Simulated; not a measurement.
# S4Cs2Fe2, a composed functional: a self-consistent calculation at fixed positions

Program: an electronic-structure code (development build), plane waves with its own PAW datasets. The cell matches entry 1534325 of the Crystallography Open Database, at 0.965 times its volume per atom.

## Input

Lengths are in Å, energies in eV and positions fractional. Keys for the starting density, mixing and convergence are left out.

```yaml
crystal:
  lattice:
    - [-3.52230145, 5.88861618, 2.67754192]
    - [3.52230145, -5.88861618, 2.67754192]
    - [3.52230145, 5.88861618, -2.67754192]
  atoms:
    - { symbol: S, position: [0.0, 0.244, 0.244] }
    - { symbol: S, position: [0.0, 0.756, 0.756] }
    - { symbol: Cs, position: [0.329, 0.0, 0.329] }
    - { symbol: Cs, position: [0.671, 0.0, 0.671] }
    - { symbol: Fe, position: [0.242, 0.242, 0.0] }
    - { symbol: Fe, position: [0.758, 0.758, 0.0] }
    - { symbol: S, position: [0.651, 0.5, 0.151] }
    - { symbol: S, position: [0.349, 0.5, 0.849] }
kpoints:
  mp_grid: { grid: [4, 4, 3], shift: [0.0, 0.0, 0.0] }
magnetization:
  spin_polarized: false
scf:
  occupations: { method: tetrahedron }
  lower_state_search: "off"
hamiltonian:
  pseudopotentials: { kind: paw }
  xc: { exchange: rpw86, correlation: lda }
basis:
  ecutwfc: 420
```

## Result

- Free energy: -24384.5102 eV per cell, -3048.0638 eV per atom (its zero depends on the PAW datasets)
- Valence electrons: 74
- k-points at the start of the run: 26
- Spin: not polarised

Electrons near each atom are the smooth valence density's integral over a sphere (radii in Å: S 1.32, Cs 1.40, Fe 1.40). The spheres may overlap, only waves up to 11 Å⁻¹ are summed, and the values aren't ionic charges.

| Atom | Electrons |
|---|---|
| S 1 | 5.46 |
| S 2 | 5.46 |
| Cs 3 | 6.69 |
| Cs 4 | 6.69 |
| Fe 5 | 16.16 |
| Fe 6 | 16.16 |
| S 7 | 5.41 |
| S 8 | 5.41 |

Long-wave Fourier components of the smooth valence density, as its integral over the cell times exp(-iG·r), in electrons:

| h k l | d, Å | Re | Im |
|---|---|---|---|
| 0 0 1 | 6.046 | 29.0 | 0.00 |
| 1 -1 0 | 6.046 | 29.0 | 0.00 |
| 1 -1 1 | 5.889 | 28.4 | 0.00 |
| 0 1 -1 | 4.875 | -0.30 | 0.00 |
| 1 0 0 | 4.875 | -0.30 | 0.00 |
| 0 1 0 | 4.263 | 3.45 | 0.00 |
| 1 0 -1 | 4.263 | 3.45 | 0.00 |
| 1 -1 -1 | 3.522 | 32.5 | 0.00 |
| 0 1 -2 | 3.453 | -0.56 | 0.00 |
| 1 0 1 | 3.453 | -0.56 | 0.00 |
| 1 -2 1 | 3.453 | -0.56 | 0.00 |
| 2 -1 0 | 3.453 | -0.56 | 0.00 |
| 1 -1 2 | 3.429 | 26.0 | 0.00 |
| 2 -2 1 | 3.429 | 26.0 | 0.00 |

This state isn't known to be the ground state.
